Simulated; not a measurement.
# Pb3La, PBE: a self-consistent calculation at fixed positions

Program: an electronic-structure code (development build), plane waves with its own PAW datasets. The cell is a known structure type with other elements put in, at an estimated volume. It was generated, and needn't be a real material.

## Input

Lengths are in Å, energies in eV and positions fractional. Keys for the starting density, mixing and convergence are left out.

```yaml
crystal:
  lattice:
    - [5.010394, 0.0, 0.0]
    - [0.0, 5.010394, 0.0]
    - [0.0, 0.0, 5.010394]
  atoms:
    - { symbol: Pb, position: [0.0, 0.5, 0.5] }
    - { symbol: Pb, position: [0.5, 0.0, 0.5] }
    - { symbol: Pb, position: [0.5, 0.5, 0.0] }
    - { symbol: La, position: [0.0, 0.0, 0.0] }
kpoints:
  mp_grid: { grid: [4, 4, 4], shift: [0.0, 0.0, 0.0] }
magnetization:
  spin_polarized: false
scf:
  occupations: { method: fermi_dirac }
  lower_state_search: "off"
hamiltonian:
  pseudopotentials: { kind: paw }
  xc: pbe
basis:
  ecutwfc: 420
```

## Result

- Free energy: -41971.0626 eV per cell, -10492.7657 eV per atom (its zero depends on the PAW datasets)
- Energy extrapolated to zero smearing: -41971.0105 eV per cell
- Valence electrons: 53
- k-points at the start of the run: 10
- Spin: not polarised

Electrons near each atom are the smooth valence density's integral over a sphere (radii in Å: Pb 1.40, La 1.40). The spheres may overlap, only waves up to 11 Å⁻¹ are summed, and the values aren't ionic charges.

| Atom | Electrons |
|---|---|
| Pb 1 | 12.02 |
| Pb 2 | 12.02 |
| Pb 3 | 12.02 |
| La 4 | 8.18 |

Long-wave Fourier components of the smooth valence density, as its integral over the cell times exp(-iG·r), in electrons:

| h k l | d, Å | Re | Im |
|---|---|---|---|
| 0 0 1 | 5.010 | -3.60 | 0.00 |
| 0 1 0 | 5.010 | -3.60 | 0.00 |
| 1 0 0 | 5.010 | -3.60 | 0.00 |
| 0 1 1 | 3.543 | -3.71 | 0.00 |
| 0 1 -1 | 3.543 | -3.71 | 0.00 |
| 1 0 1 | 3.543 | -3.71 | 0.00 |
| 1 0 -1 | 3.543 | -3.71 | 0.00 |
| 1 1 0 | 3.543 | -3.71 | 0.00 |
| 1 -1 0 | 3.543 | -3.71 | 0.00 |
| 1 1 1 | 2.893 | 25.2 | 0.00 |
| 1 1 -1 | 2.893 | 25.2 | 0.00 |
| 1 -1 1 | 2.893 | 25.2 | 0.00 |
| 1 -1 -1 | 2.893 | 25.2 | 0.00 |
| 0 0 2 | 2.505 | 20.8 | 0.00 |

This state isn't known to be the ground state.
